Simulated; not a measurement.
# Rb2Co2O4, PBE with spin-orbit coupling: a self-consistent calculation at fixed positions

Program: an electronic-structure code (development build), plane waves with its own PAW datasets. The cell is a known structure type with other elements put in, at an estimated volume. It was generated, and needn't be a real material.

## Input

Lengths are in Å, energies in eV and positions fractional. Keys for the starting density, mixing and convergence are left out.

```yaml
crystal:
  lattice:
    - [7.269204, 0.0, 0.0]
    - [0.8331, -1.586812, -2.983269]
    - [-5.603004, -6.758062, 0.0]
  atoms:
    - { symbol: Rb, position: [0.0, 0.0, 0.0] }
    - { symbol: Rb, position: [0.5, 0.0, 0.5] }
    - { symbol: Co, position: [0.25, 0.5, 0.75], spin: 3, spin_axis: [1.0, 0.0, 0.0] }
    - { symbol: Co, position: [0.75, 0.5, 0.25], spin: 3, spin_axis: [1.0, 0.0, 0.0] }
    - { symbol: O, position: [0.2775, 0.889, 0.9445] }
    - { symbol: O, position: [0.7775, 0.889, 0.4445] }
    - { symbol: O, position: [0.2225, 0.111, 0.5555] }
    - { symbol: O, position: [0.7225, 0.111, 0.0555] }
kpoints:
  mp_grid: { grid: [4, 6, 3], shift: [0.5, 0.5, 0.0] }
magnetization:
  noncollinear: true
  spin_orbit: true
scf:
  occupations: { method: methfessel_paxton, width: 0.1575 }
hamiltonian:
  pseudopotentials: { kind: paw_fr }
  xc: pbe
basis:
  ecutwfc: 420
```

## Result

- Free energy: -19050.1200 eV per cell, -2381.2650 eV per atom (its zero depends on the PAW datasets)
- Energy extrapolated to zero smearing: -19050.1200 eV per cell
- Valence electrons: 76
- k-points at the start of the run: 36
- Spin: spinor wavefunctions
- Total spin moment of the cell: about (0.2, 3.5, -7.2) μB

Electrons near each atom are the smooth valence density's integral over a sphere (radii in Å: Rb 1.40, Co 1.39, O 0.95). The spheres may overlap, only waves up to 11 Å⁻¹ are summed, and the values aren't ionic charges. The spin moments are the program's own, under a smooth weight round each atom that overlaps its neighbours', so an atom can show some of a neighbour's spin and they needn't add up to the total.

| Atom | Electrons | Spin moment (x, y, z), μB |
|---|---|---|
| Rb 1 | 7.61 | 0.00, 0.02, -0.03 |
| Rb 2 | 7.61 | 0.00, 0.02, -0.03 |
| Co 3 | 15.69 | 0.07, 1.21, -2.48 |
| Co 4 | 15.69 | 0.07, 1.21, -2.48 |
| O 5 | 5.48 | 0.01, 0.25, -0.51 |
| O 6 | 5.48 | 0.01, 0.25, -0.51 |
| O 7 | 5.48 | 0.01, 0.25, -0.51 |
| O 8 | 5.48 | 0.01, 0.25, -0.51 |

Long-wave Fourier components of the smooth valence density, as the integral over the cell of the density times exp(-iG·r), in electrons:

| h k l | d, Å | Re | Im |
|---|---|---|---|
| 1 0 -1 | 6.986 | -28.3 | 0.00 |
| 2 0 -2 | 3.493 | 25.9 | 0.00 |
| 0 1 0 | 2.983 | -2.54 | 0.00 |
| 0 0 2 | 2.983 | -2.54 | 0.00 |
| 1 1 1 | 2.983 | -2.54 | 0.00 |
| 1 1 -1 | 2.897 | 35.4 | 0.00 |
| 1 0 1 | 2.897 | 35.4 | 0.00 |
| 0 1 2 | 2.897 | 35.4 | 0.00 |
| 1 -1 -1 | 2.613 | 14.8 | 0.00 |
| 2 1 0 | 2.612 | 14.8 | 0.00 |
| 1 0 -3 | 2.612 | 14.8 | 0.00 |
| 2 1 -2 | 2.447 | -30.2 | 0.00 |
| 2 0 0 | 2.447 | -30.2 | 0.00 |
| 1 -1 -3 | 2.447 | -30.2 | 0.00 |

This state isn't known to be the ground state.
